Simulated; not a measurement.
# CsP3Al4, r2SCAN: a self-consistent calculation at fixed positions

Program: an electronic-structure code (development build), plane waves with its own PAW datasets. The cell is a known structure type with other elements put in, then strained and with its atoms displaced. It was generated, and needn't be a real material.

## Input

Lengths are in Å, energies in eV and positions fractional. Keys for the starting density, mixing and convergence are left out.

```yaml
crystal:
  lattice:
    - [4.239531, 0.006861, 0.057286]
    - [0.006861, 4.149887, -0.005663]
    - [0.144888, -0.014322, 10.601716]
  atoms:
    - { symbol: Cs, position: [0.026991, 0.027197, 0.507737] }
    - { symbol: P, position: [0.581139, 0.561061, 0.287131] }
    - { symbol: P, position: [0.564061, 0.510607, 0.735249] }
    - { symbol: P, position: [0.027093, 0.957295, 0.995395] }
    - { symbol: Al, position: [0.027341, 0.52899, 0.119392] }
    - { symbol: Al, position: [0.439517, 0.026368, 0.130649] }
    - { symbol: Al, position: [0.976132, 0.534271, 0.844094] }
    - { symbol: Al, position: [0.495659, 0.053633, 0.826879] }
kpoints:
  mp_grid: { grid: [4, 4, 2], shift: [0.0, 0.5, 0.5] }
magnetization:
  spin_polarized: false
scf:
  occupations: { method: gaussian, width: 0.0301 }
  lower_state_search: "off"
hamiltonian:
  pseudopotentials: { kind: paw }
  xc: r2scan
basis:
  ecutwfc: 500
```

## Result

- Free energy: -10124.4070 eV per cell, -1265.5509 eV per atom (its zero depends on the PAW datasets)
- Energy extrapolated to zero smearing: -10124.4062 eV per cell
- Valence electrons: 36
- k-points at the start of the run: 16
- Spin: not polarised

Electrons near each atom are the smooth valence density's integral over a sphere (radii in Å: Cs 1.40, P 1.39, Al 1.40). The spheres may overlap, only waves up to 11 Å⁻¹ are summed, and the values aren't ionic charges.

| Atom | Electrons |
|---|---|
| Cs 1 | 6.69 |
| P 2 | 4.29 |
| P 3 | 4.86 |
| P 4 | 4.84 |
| Al 5 | 2.22 |
| Al 6 | 2.06 |
| Al 7 | 2.41 |
| Al 8 | 2.26 |

Long-wave Fourier components of the smooth valence density, as its integral over the cell times exp(-iG·r), in electrons:

| h k l | d, Å | Re | Im |
|---|---|---|---|
| 0 0 1 | 10.599 | 1.47 | 1.40 |
| 0 0 2 | 5.299 | 1.04 | 0.22 |
| 1 0 0 | 4.238 | 2.52 | 0.79 |
| 0 1 0 | 4.150 | 1.70 | 1.17 |
| 1 0 1 | 3.973 | -0.97 | -0.46 |
| 1 0 -1 | 3.899 | -0.36 | -0.63 |
| 0 1 -1 | 3.868 | -2.10 | 1.26 |
| 0 1 1 | 3.861 | -0.10 | 1.20 |
| 0 0 3 | 3.533 | -1.98 | -0.91 |
| 1 0 2 | 3.355 | 8.79 | -3.64 |
| 0 1 -2 | 3.272 | 9.51 | 0.08 |
| 1 0 -2 | 3.267 | 10.2 | -2.15 |
| 0 1 2 | 3.263 | 8.74 | -1.55 |
| 1 1 0 | 2.970 | 5.45 | -2.73 |

This state isn't known to be the ground state.
